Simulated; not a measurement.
# Ge2ErPd2, a composed functional +U: a self-consistent calculation at fixed positions

Program: an electronic-structure code (development build), plane waves with its own PAW datasets. The cell is a known structure type with other elements put in, then strained and with its atoms displaced. It was generated, and needn't be a real material.

## Input

Lengths are in Å, energies in eV and positions fractional. Keys for the starting density, mixing and convergence are left out.

```yaml
crystal:
  lattice:
    - [0.132796, 4.163182, -0.018467]
    - [4.361594, 0.132796, -0.028577]
    - [2.281776, 2.170335, -4.950597]
  atoms:
    - { symbol: Ge, position: [0.396232, 0.378934, 0.249881] }
    - { symbol: Ge, position: [0.62564, 0.590752, 0.769161] }
    - { symbol: Er, position: [0.002081, 0.979898, 0.023063] }
    - { symbol: Pd, position: [0.762633, 0.263375, 0.499007] }
    - { symbol: Pd, position: [0.269996, 0.784747, 0.471259] }
kpoints:
  mp_grid: { grid: [5, 5, 4], shift: [0.5, 0.0, 0.5] }
magnetization:
  spin_polarized: false
scf:
  occupations: { method: fermi_dirac }
hamiltonian:
  pseudopotentials: { kind: paw }
  xc: { exchange: r2scan, correlation: pbe }
  hubbard:
    projectors: all-electron-ortho-atomic
    sites: [{ species: Pd, l: d, u_eff: 2.26 }]
basis:
  ecutwfc: 500
```

## Result

- Free energy: -34672.0755 eV per cell, -6934.4151 eV per atom (its zero depends on the PAW datasets)
- Energy extrapolated to zero smearing: -34671.8659 eV per cell
- Valence electrons: 86
- k-points at the start of the run: 50
- Spin: not polarised

Electrons near each atom are the smooth valence density's integral over a sphere (radii in Å: Ge 1.40, Er 1.40, Pd 1.40). The spheres may overlap, only waves up to 11 Å⁻¹ are summed, and the values aren't ionic charges.

| Atom | Electrons |
|---|---|
| Ge 1 | 13.45 |
| Ge 2 | 13.21 |
| Er 3 | 19.90 |
| Pd 4 | 17.63 |
| Pd 5 | 17.63 |

Eigenvalues of the Hubbard occupation matrices (for one spin):

- Pd 4 4d: 0.92 0.93 0.94 0.95 0.96
- Pd 5 4d: 0.92 0.93 0.94 0.95 0.96

Long-wave Fourier components of the smooth valence density, as its integral over the cell times exp(-iG·r), in electrons:

| h k l | d, Å | Re | Im |
|---|---|---|---|
| 0 0 1 | 4.927 | -10.6 | -5.58 |
| 0 1 1 | 4.003 | 2.69 | -0.88 |
| 0 1 0 | 3.964 | 1.18 | 0.20 |
| 1 0 1 | 3.842 | -0.67 | -0.63 |
| 1 0 0 | 3.819 | -0.47 | 0.98 |
| 1 1 1 | 3.105 | 10.6 | 2.74 |
| 1 -1 0 | 2.918 | 9.91 | -6.21 |
| 1 1 2 | 2.646 | 32.8 | -3.64 |
| 0 1 2 | 2.639 | 23.4 | -2.56 |
| 1 1 0 | 2.608 | 36.3 | -3.62 |
| 0 1 -1 | 2.606 | 19.5 | 5.86 |
| 1 0 2 | 2.588 | 27.0 | -5.83 |
| 1 0 -1 | 2.567 | 25.8 | 1.17 |
| 1 -1 -1 | 2.514 | 32.7 | -0.80 |

This state isn't known to be the ground state.
